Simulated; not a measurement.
# KF10, PBE: a self-consistent calculation at fixed positions

Program: an electronic-structure code (development build), plane waves with its own PAW datasets. The cell is a crystal's, with a point defect. It was generated, and needn't be a real material.

## Input

Lengths are in Å, energies in eV and positions fractional. Keys for the starting density, mixing and convergence are left out.

```yaml
crystal:
  lattice:
    - [-0.009502, 6.273504, -0.032801]
    - [6.234272, -0.009502, 0.037384]
    - [3.073922, 3.165749, -6.504268]
  atoms:
    - { symbol: K, position: [0.12824, 0.372226, 0.24255] }
    - { symbol: F, position: [0.389531, 0.115841, 0.742541] }
    - { symbol: F, position: [0.613069, 0.853864, 0.258901] }
    - { symbol: F, position: [0.527147, 0.248493, 0.046481] }
    - { symbol: F, position: [0.735417, 0.402537, 0.550982] }
    - { symbol: F, position: [0.906972, 0.702261, 0.063068] }
    - { symbol: F, position: [0.198982, 0.020484, 0.569232] }
    - { symbol: F, position: [0.479708, 0.760411, 0.945308] }
    - { symbol: F, position: [0.256985, 0.586528, 0.432225] }
    - { symbol: F, position: [0.070941, 0.311962, 0.937732] }
    - { symbol: F, position: [0.804415, 0.98186, 0.435787] }
kpoints:
  mp_grid: { grid: [3, 3, 3], shift: [0.0, 0.0, 0.0] }
magnetization:
  spin_polarized: false
scf:
  occupations: { method: fermi_dirac, width: 0.0169 }
  lower_state_search: "off"
hamiltonian:
  pseudopotentials: { kind: paw }
  xc: pbe
total_charge: -1
basis:
  ecutwfc: 420
```

## Result

- Free energy: -9594.3007 eV per cell, -872.2092 eV per atom (its zero depends on the PAW datasets)
- Energy extrapolated to zero smearing: -9594.2712 eV per cell
- Valence electrons: 80
- k-points at the start of the run: 14
- Spin: not polarised

Electrons near each atom are the smooth valence density's integral over a sphere (radii in Å: K 1.40, F 0.96). The spheres may overlap, only waves up to 11 Å⁻¹ are summed, and the values aren't ionic charges.

| Atom | Electrons |
|---|---|
| K 1 | 7.85 |
| F 2 | 6.26 |
| F 3 | 6.26 |
| F 4 | 6.37 |
| F 5 | 6.35 |
| F 6 | 6.35 |
| F 7 | 6.35 |
| F 8 | 6.35 |
| F 9 | 6.36 |
| F 10 | 6.36 |
| F 11 | 6.37 |

Long-wave Fourier components of the smooth valence density, as its integral over the cell times exp(-iG·r), in electrons:

| h k l | d, Å | Re | Im |
|---|---|---|---|
| 0 0 1 | 6.506 | 0.08 | -7.65 |
| 1 0 1 | 5.674 | 2.35 | -4.86 |
| 0 1 0 | 5.648 | 1.82 | -4.65 |
| 1 0 0 | 5.628 | -3.05 | -4.09 |
| 0 1 1 | 5.596 | 2.08 | 6.87 |
| 1 -1 0 | 4.428 | -1.14 | 6.93 |
| 1 1 1 | 4.415 | -2.28 | 5.77 |
| 1 -1 1 | 3.688 | 17.8 | -1.28 |
| 1 1 0 | 3.655 | -15.3 | -0.86 |
| 1 1 2 | 3.652 | 16.4 | 1.60 |
| 1 -1 -1 | 3.634 | -16.8 | 2.06 |
| 1 0 2 | 3.585 | 7.93 | 5.34 |
| 0 1 -1 | 3.580 | -12.8 | -5.24 |
| 1 0 -1 | 3.550 | -9.71 | 4.67 |

This state isn't known to be the ground state.
